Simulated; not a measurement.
# La2Br4, a composed functional: a self-consistent calculation at fixed positions

Program: an electronic-structure code (development build), plane waves with its own PAW datasets. The cell is strained, with displaced atoms. It was generated, and needn't be a real material.

## Input

Lengths are in Å, energies in eV and positions fractional. Keys for the starting density, mixing and convergence are left out.

```yaml
crystal:
  lattice:
    - [2.022264, 3.55809, 0.023725]
    - [-2.087061, 3.595501, 0.038172]
    - [-0.048993, 0.12119, 14.08753]
  atoms:
    - { symbol: La, position: [0.051742, 0.977268, 0.251666] }
    - { symbol: La, position: [0.968818, 0.987582, 0.75019] }
    - { symbol: Br, position: [0.354219, 0.329202, 0.373902] }
    - { symbol: Br, position: [0.670225, 0.679022, 0.882365] }
    - { symbol: Br, position: [0.315621, 0.302315, 0.11944] }
    - { symbol: Br, position: [0.674501, 0.680878, 0.604167] }
kpoints:
  mp_grid: { grid: [3, 3, 1], shift: [0, 0, 0] }
magnetization:
  spin_polarized: false
scf:
  occupations: { method: fermi_dirac }
hamiltonian:
  pseudopotentials: { kind: paw }
  xc: { exchange: pbe, correlation: pbe, exx: { coeff: 0.297 } }
basis:
  ecutwfc: 420
```

## Result

The hybrid ran on the mesh above. Its free energy and density were then corrected to a 5×5×2 mesh, by adding the change that a PBE run showed between the two meshes.

- Free energy: -23660.2474 eV per cell, -3943.3746 eV per atom (its zero depends on the PAW datasets)
- Valence electrons: 50
- k-points at the start of the run: 5
- Spin: not polarised

Electrons near each atom are the smooth valence density's integral over a sphere (radii in Å: La 1.40, Br 1.40). The spheres may overlap, only waves up to 11 Å⁻¹ are summed, and the values aren't ionic charges.

| Atom | Electrons |
|---|---|
| La 1 | 8.19 |
| La 2 | 8.12 |
| Br 3 | 6.19 |
| Br 4 | 6.16 |
| Br 5 | 6.16 |
| Br 6 | 6.11 |

Long-wave Fourier components of the smooth valence density, as its integral over the cell times exp(-iG·r), in electrons:

| h k l | d, Å | Re | Im |
|---|---|---|---|
| 0 0 1 | 14.086 | -0.27 | -0.73 |
| 0 0 2 | 7.043 | -15.1 | 0.35 |
| 0 0 3 | 4.695 | -0.45 | 1.33 |
| 0 1 0 | 3.591 | 3.90 | 1.07 |
| 1 1 0 | 3.576 | 1.01 | 0.43 |
| 1 0 0 | 3.535 | 2.36 | -0.43 |
| 0 0 4 | 3.521 | -3.92 | -2.07 |
| 0 1 1 | 3.492 | -8.21 | -0.40 |
| 1 1 1 | 3.480 | 4.73 | -0.47 |
| 0 1 -1 | 3.467 | 8.87 | -0.56 |
| 1 1 -1 | 3.452 | -6.21 | -0.41 |
| 1 0 1 | 3.431 | -10.3 | -0.10 |
| 1 0 -1 | 3.427 | 11.2 | -1.07 |
| 0 1 2 | 3.218 | -9.60 | -0.58 |

This state isn't known to be the ground state.
